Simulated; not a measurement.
# Fe2O2, PBE with spin-orbit coupling: a self-consistent calculation at fixed positions

Program: an electronic-structure code (development build), plane waves with its own PAW datasets. The cell matches entry 1011169 of the Crystallography Open Database, at 1.049 times its volume per atom.

## Input

Lengths are in Å, energies in eV and positions fractional. Keys for the starting density, mixing and convergence are left out.

```yaml
crystal:
  lattice:
    - [2.201093, 2.201093, 4.402186]
    - [4.402186, 2.201093, 2.201093]
    - [2.201093, 4.402186, 2.201093]
  atoms:
    - { symbol: Fe, position: [0.0, 0.0, 0.0], spin: 4, spin_axis: [-0.25931, 0.15235, -0.9537] }
    - { symbol: Fe, position: [0.5, 0.5, 0.5], spin: 4, spin_axis: [-0.25931, 0.15235, -0.9537] }
    - { symbol: O, position: [0.25, 0.25, 0.25] }
    - { symbol: O, position: [0.75, 0.75, 0.75] }
kpoints:
  mp_grid: { grid: [7, 7, 7], shift: [0.5, 0.5, 0.5] }
magnetization:
  noncollinear: true
  spin_orbit: true
scf:
  occupations: { method: fermi_dirac }
hamiltonian:
  pseudopotentials: { kind: paw_fr }
  xc: pbe
basis:
  ecutwfc: 420
```

## Result

- Free energy: -10094.5945 eV per cell, -2523.6486 eV per atom (its zero depends on the PAW datasets)
- Energy extrapolated to zero smearing: -10094.5438 eV per cell
- Valence electrons: 44
- k-points at the start of the run: 172
- Spin: spinor wavefunctions
- Total spin moment of the cell: about (-4.3, -3.5, -5.8) μB

Electrons near each atom are the smooth valence density's integral over a sphere (radii in Å: Fe 1.40, O 0.95). The spheres may overlap, only waves up to 11 Å⁻¹ are summed, and the values aren't ionic charges. The spin moments are the program's own, under a smooth weight round each atom that overlaps its neighbours', so an atom can show some of a neighbour's spin and they needn't add up to the total.

| Atom | Electrons | Spin moment (x, y, z), μB |
|---|---|---|
| Fe 1 | 15.32 | -1.88, -1.51, -2.51 |
| Fe 2 | 15.32 | -1.88, -1.51, -2.51 |
| O 3 | 5.64 | -0.34, -0.27, -0.46 |
| O 4 | 5.64 | -0.34, -0.27, -0.46 |

Long-wave Fourier components of the smooth valence density, as its integral over the cell times exp(-iG·r), in electrons:

| h k l | d, Å | Re | Im |
|---|---|---|---|
| 1 1 0 | 2.542 | 12.6 | 0.00 |
| 0 1 1 | 2.542 | 12.6 | 0.00 |
| 1 0 1 | 2.542 | 12.6 | 0.00 |
| 2 2 2 | 2.542 | 12.6 | 0.00 |
| 1 1 2 | 2.201 | 25.2 | 0.00 |
| 1 2 1 | 2.201 | 25.2 | 0.00 |
| 2 1 1 | 2.201 | 25.2 | 0.00 |
| 0 1 -1 | 1.556 | 16.5 | 0.00 |
| 1 0 -1 | 1.556 | 16.5 | 0.00 |
| 1 -1 0 | 1.556 | 16.5 | 0.00 |
| 3 3 2 | 1.556 | 16.5 | 0.00 |
| 2 3 3 | 1.556 | 16.5 | 0.00 |
| 3 2 3 | 1.556 | 16.5 | 0.00 |
| 0 0 2 | 1.327 | 7.25 | 0.00 |

A later search on this cell and these settings reached a state 4.8 meV per atom lower, so the state above isn't the ground state.
